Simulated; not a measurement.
# CaCuO2, PBE0: a self-consistent calculation at fixed positions

Program: an electronic-structure code (development build), plane waves with its own PAW datasets. The cell is strained, with displaced atoms. It was generated, and needn't be a real material.

## Input

Lengths are in Å, energies in eV and positions fractional. Keys for the starting density, mixing and convergence are left out.

```yaml
crystal:
  lattice:
    - [3.980262, 0.011771, -0.006505]
    - [0.011771, 3.971349, -0.013734]
    - [-0.00536, -0.011316, 3.287275]
  atoms:
    - { symbol: Ca, position: [0.459225, 0.487882, 0.573785] }
    - { symbol: Cu, position: [0.015957, 0.053282, 0.066802], spin: 1.0 }
    - { symbol: O, position: [0.046669, 0.499912, 0.007386] }
    - { symbol: O, position: [0.506395, 0.020113, 0.999311] }
kpoints:
  mp_grid: { grid: [5, 5, 6], shift: [0, 0, 0] }
magnetization:
  spin_polarized: true
scf:
  occupations: { method: fermi_dirac, width: 0.1388 }
hamiltonian:
  pseudopotentials: { kind: paw }
  xc: pbe0
basis:
  ecutwfc: 420
```

## Result

- Free energy: -9578.1755 eV per cell, -2394.5439 eV per atom (its zero depends on the PAW datasets)
- Energy extrapolated to zero smearing: -9578.1754 eV per cell
- Valence electrons: 41
- k-points at the start of the run: 76
- Spin: collinear
- Total spin moment of the cell: about 1.0 μB

Electrons near each atom are the smooth valence density's integral over a sphere (radii in Å: Ca 1.40, Cu 1.40, O 0.95). The spheres may overlap, only waves up to 11 Å⁻¹ are summed, and the values aren't ionic charges. The spin moments are the program's own, from other spheres that don't overlap.

| Atom | Electrons | Spin moment, μB |
|---|---|---|
| Ca 1 | 8.57 | 0.00 |
| Cu 2 | 18.95 | 0.68 |
| O 3 | 5.74 | 0.14 |
| O 4 | 5.69 | 0.16 |

Long-wave Fourier components of the smooth valence density, as its integral over the cell times exp(-iG·r), in electrons:

| h k l | d, Å | Re | Im |
|---|---|---|---|
| 1 0 0 | 3.980 | 8.96 | -4.66 |
| 0 1 0 | 3.971 | 8.13 | -6.44 |
| 0 0 1 | 3.287 | 17.9 | -3.58 |
| 1 1 0 | 2.820 | 9.21 | -2.18 |
| 1 -1 0 | 2.803 | 10.3 | 5.13 |
| 0 1 -1 | 2.541 | 17.3 | 2.90 |
| 1 0 -1 | 2.539 | 16.1 | 6.55 |
| 1 0 1 | 2.530 | 16.0 | -8.78 |
| 0 1 1 | 2.524 | 14.0 | -11.2 |
| 1 1 -1 | 2.148 | 2.73 | -1.63 |
| 1 -1 1 | 2.136 | 1.59 | -0.30 |
| 1 1 1 | 2.133 | -2.43 | -6.88 |
| 1 -1 -1 | 2.130 | -0.14 | 5.48 |
| 2 0 0 | 1.990 | 19.8 | -2.42 |

This state isn't known to be the ground state.
